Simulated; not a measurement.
# Ni4BaSb, PBE: a self-consistent calculation at fixed positions

Program: an electronic-structure code (development build), plane waves with its own PAW datasets. The cell is a crystal's, with a point defect. It was generated, and needn't be a real material.

## Input

Lengths are in Å, energies in eV and positions fractional. Keys for the starting density, mixing and convergence are left out.

```yaml
crystal:
  lattice:
    - [2.10808, 3.645216, 0.00637]
    - [-2.105136, 3.643516, 0.02211]
    - [-0.031311, -2.397895, 8.031799]
  atoms:
    - { symbol: Ni, position: [0.242409, 0.115682, 0.450897] }
    - { symbol: Ni, position: [0.880086, 0.878892, 0.578721] }
    - { symbol: Ni, position: [0.41249, 0.456258, 0.331555] }
    - { symbol: Ni, position: [0.529482, 0.612416, 0.676351] }
    - { symbol: Ba, position: [0.977639, 0.980136, 0.00645] }
    - { symbol: Sb, position: [0.279592, 0.270768, 0.751467] }
kpoints:
  mp_grid: { grid: [5, 5, 3], shift: [0.5, 0.5, 0.0] }
magnetization:
  spin_polarized: false
scf:
  occupations: { method: fermi_dirac }
  lower_state_search: "off"
hamiltonian:
  pseudopotentials: { kind: paw }
  xc: pbe
basis:
  ecutwfc: 420
```

## Result

- Free energy: -35791.6476 eV per cell, -5965.2746 eV per atom (its zero depends on the PAW datasets)
- Energy extrapolated to zero smearing: -35791.5095 eV per cell
- Valence electrons: 97
- k-points at the start of the run: 38
- Spin: not polarised

Electrons near each atom are the smooth valence density's integral over a sphere (radii in Å: Ni 1.38, Ba 1.40, Sb 1.40). The spheres may overlap, only waves up to 11 Å⁻¹ are summed, and the values aren't ionic charges.

| Atom | Electrons |
|---|---|
| Ni 1 | 17.56 |
| Ni 2 | 17.56 |
| Ni 3 | 17.22 |
| Ni 4 | 17.86 |
| Ba 5 | 7.45 |
| Sb 6 | 13.47 |

Long-wave Fourier components of the smooth valence density, as its integral over the cell times exp(-iG·r), in electrons:

| h k l | d, Å | Re | Im |
|---|---|---|---|
| 0 0 1 | 8.041 | -39.3 | 16.7 |
| 0 0 2 | 4.021 | -2.09 | -3.13 |
| 0 1 0 | 3.611 | -0.49 | -3.57 |
| 1 0 0 | 3.607 | -12.9 | -19.0 |
| 1 1 -1 | 3.599 | -2.72 | 6.09 |
| 1 1 0 | 3.496 | 5.43 | 6.89 |
| 1 0 -1 | 3.495 | 15.1 | 7.28 |
| 0 1 -1 | 3.480 | 6.17 | -4.03 |
| 0 1 1 | 3.135 | -13.4 | 0.93 |
| 1 0 1 | 3.118 | -2.30 | 8.40 |
| 1 1 -2 | 3.108 | -5.06 | 3.27 |
| 1 1 1 | 2.919 | 7.96 | -6.88 |
| 1 0 -2 | 2.914 | 1.00 | 12.5 |
| 0 1 -2 | 2.894 | 7.49 | 8.79 |

This state isn't known to be the ground state.
